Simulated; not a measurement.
# Nb2Te8, PBE: a self-consistent calculation at fixed positions

Program: an electronic-structure code (development build), plane waves with its own PAW datasets. The cell is strained, with displaced atoms. It was generated, and needn't be a real material.

## Input

Lengths are in Å, energies in eV and positions fractional. Keys for the starting density, mixing and convergence are left out.

```yaml
crystal:
  lattice:
    - [6.57141, 0.064085, 0.071246]
    - [0.064085, 6.662482, 0.11311]
    - [0.074951, 0.118993, 7.216991]
  atoms:
    - { symbol: Nb, position: [0.002874, 0.99854, 0.25506] }
    - { symbol: Nb, position: [0.004919, 0.010947, 0.752112] }
    - { symbol: Te, position: [0.153656, 0.290744, 0.016263] }
    - { symbol: Te, position: [0.670031, 0.112273, 0.002417] }
    - { symbol: Te, position: [0.832627, 0.666252, 0.006772] }
    - { symbol: Te, position: [0.351327, 0.848287, 0.997221] }
    - { symbol: Te, position: [0.842973, 0.320744, 0.523975] }
    - { symbol: Te, position: [0.342229, 0.137666, 0.521398] }
    - { symbol: Te, position: [0.17321, 0.672377, 0.472635] }
    - { symbol: Te, position: [0.69496, 0.864914, 0.493206] }
kpoints:
  mp_grid: { grid: [3, 3, 3], shift: [0.0, 0.5, 0.0] }
magnetization:
  spin_polarized: false
scf:
  occupations: { method: fermi_dirac }
  lower_state_search: "off"
hamiltonian:
  pseudopotentials: { kind: paw }
  xc: pbe
basis:
  ecutwfc: 420
```

## Result

- Free energy: -64946.1121 eV per cell, -6494.6112 eV per atom (its zero depends on the PAW datasets)
- Energy extrapolated to zero smearing: -64946.0478 eV per cell
- Valence electrons: 154
- k-points at the start of the run: 14
- Spin: not polarised

Electrons near each atom are the smooth valence density's integral over a sphere (radii in Å: Nb 1.40, Te 1.40). The spheres may overlap, only waves up to 11 Å⁻¹ are summed, and the values aren't ionic charges.

| Atom | Electrons |
|---|---|
| Nb 1 | 11.19 |
| Nb 2 | 11.15 |
| Te 3 | 14.08 |
| Te 4 | 14.10 |
| Te 5 | 13.98 |
| Te 6 | 14.05 |
| Te 7 | 14.02 |
| Te 8 | 14.04 |
| Te 9 | 13.99 |
| Te 10 | 14.08 |

Long-wave Fourier components of the smooth valence density, as its integral over the cell times exp(-iG·r), in electrons:

| h k l | d, Å | Re | Im |
|---|---|---|---|
| 0 0 1 | 7.213 | 0.19 | -1.03 |
| 0 1 0 | 6.659 | 36.2 | -0.19 |
| 1 0 0 | 6.569 | 23.9 | 1.83 |
| 0 1 1 | 4.976 | 7.01 | 2.71 |
| 1 0 1 | 4.908 | -3.59 | -0.99 |
| 0 1 -1 | 4.814 | -3.02 | -0.31 |
| 1 0 -1 | 4.807 | -0.19 | 2.49 |
| 1 1 0 | 4.721 | -9.04 | -2.42 |
| 1 -1 0 | 4.633 | -5.71 | 4.18 |
| 1 1 1 | 4.022 | -2.58 | -5.81 |
| 1 -1 -1 | 3.913 | 3.04 | 2.85 |
| 1 -1 1 | 3.883 | 6.16 | 1.66 |
| 1 1 -1 | 3.882 | -10.8 | -6.23 |
| 0 0 2 | 3.606 | 68.1 | -3.83 |

This state isn't known to be the ground state.
